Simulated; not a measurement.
# Au4Cl4, r2SCAN: a self-consistent calculation at fixed positions

Program: an electronic-structure code (development build), plane waves with its own PAW datasets. The cell is a known structure type with other elements put in, at an estimated volume. It was generated, and needn't be a real material.

## Input

Lengths are in Å, energies in eV and positions fractional. Keys for the starting density, mixing and convergence are left out.

```yaml
crystal:
  lattice:
    - [-3.371448, 3.371448, 4.494617]
    - [3.371448, -3.371448, 4.494617]
    - [3.371448, 3.371448, -4.494617]
  atoms:
    - { symbol: Au, position: [0.0, 0.0, 0.0] }
    - { symbol: Au, position: [0.0, 0.5, 0.0] }
    - { symbol: Au, position: [0.5, 0.0, 0.5] }
    - { symbol: Au, position: [0.0, 0.0, 0.5] }
    - { symbol: Cl, position: [0.43, 0.18, 0.25] }
    - { symbol: Cl, position: [0.18, 0.43, 0.75] }
    - { symbol: Cl, position: [0.57, 0.82, 0.75] }
    - { symbol: Cl, position: [0.82, 0.57, 0.25] }
kpoints:
  mp_grid: { grid: [4, 4, 4], shift: [0.0, 0.0, 0.0] }
magnetization:
  spin_polarized: false
scf:
  occupations: { method: gaussian, width: 0.1362 }
  lower_state_search: "off"
hamiltonian:
  pseudopotentials: { kind: paw }
  xc: r2scan
basis:
  ecutwfc: 500
```

## Result

- Free energy: -56990.5911 eV per cell, -7123.8239 eV per atom (its zero depends on the PAW datasets)
- Energy extrapolated to zero smearing: -56990.5911 eV per cell
- Valence electrons: 104
- k-points at the start of the run: 13
- Spin: not polarised

Electrons near each atom are the smooth valence density's integral over a sphere (radii in Å: Au 1.40, Cl 1.28). The spheres may overlap, only waves up to 11 Å⁻¹ are summed, and the values aren't ionic charges.

| Atom | Electrons |
|---|---|
| Au 1 | 17.82 |
| Au 2 | 17.82 |
| Au 3 | 17.82 |
| Au 4 | 17.82 |
| Cl 5 | 6.28 |
| Cl 6 | 6.28 |
| Cl 7 | 6.28 |
| Cl 8 | 6.28 |

Long-wave Fourier components of the smooth valence density, as its integral over the cell times exp(-iG·r), in electrons:

| h k l | d, Å | Re | Im |
|---|---|---|---|
| 0 1 0 | 5.394 | 26.9 | 0.00 |
| 0 1 -1 | 5.394 | -26.9 | 0.00 |
| 1 0 0 | 5.394 | 26.9 | 0.00 |
| 1 0 -1 | 5.394 | 26.9 | 0.00 |
| 1 -1 1 | 3.371 | -15.8 | 0.00 |
| 1 -1 -1 | 3.371 | 15.8 | 0.00 |
| 0 2 -1 | 3.271 | 11.8 | 0.00 |
| 1 1 0 | 3.271 | -11.8 | 0.00 |
| 1 1 -2 | 3.271 | 11.8 | 0.00 |
| 2 0 -1 | 3.271 | -11.8 | 0.00 |
| 0 1 1 | 2.859 | -25.4 | 0.00 |
| 0 1 -2 | 2.859 | 25.4 | 0.00 |
| 1 0 1 | 2.859 | 25.4 | 0.00 |
| 1 0 -2 | 2.859 | 25.4 | 0.00 |

This state isn't known to be the ground state.
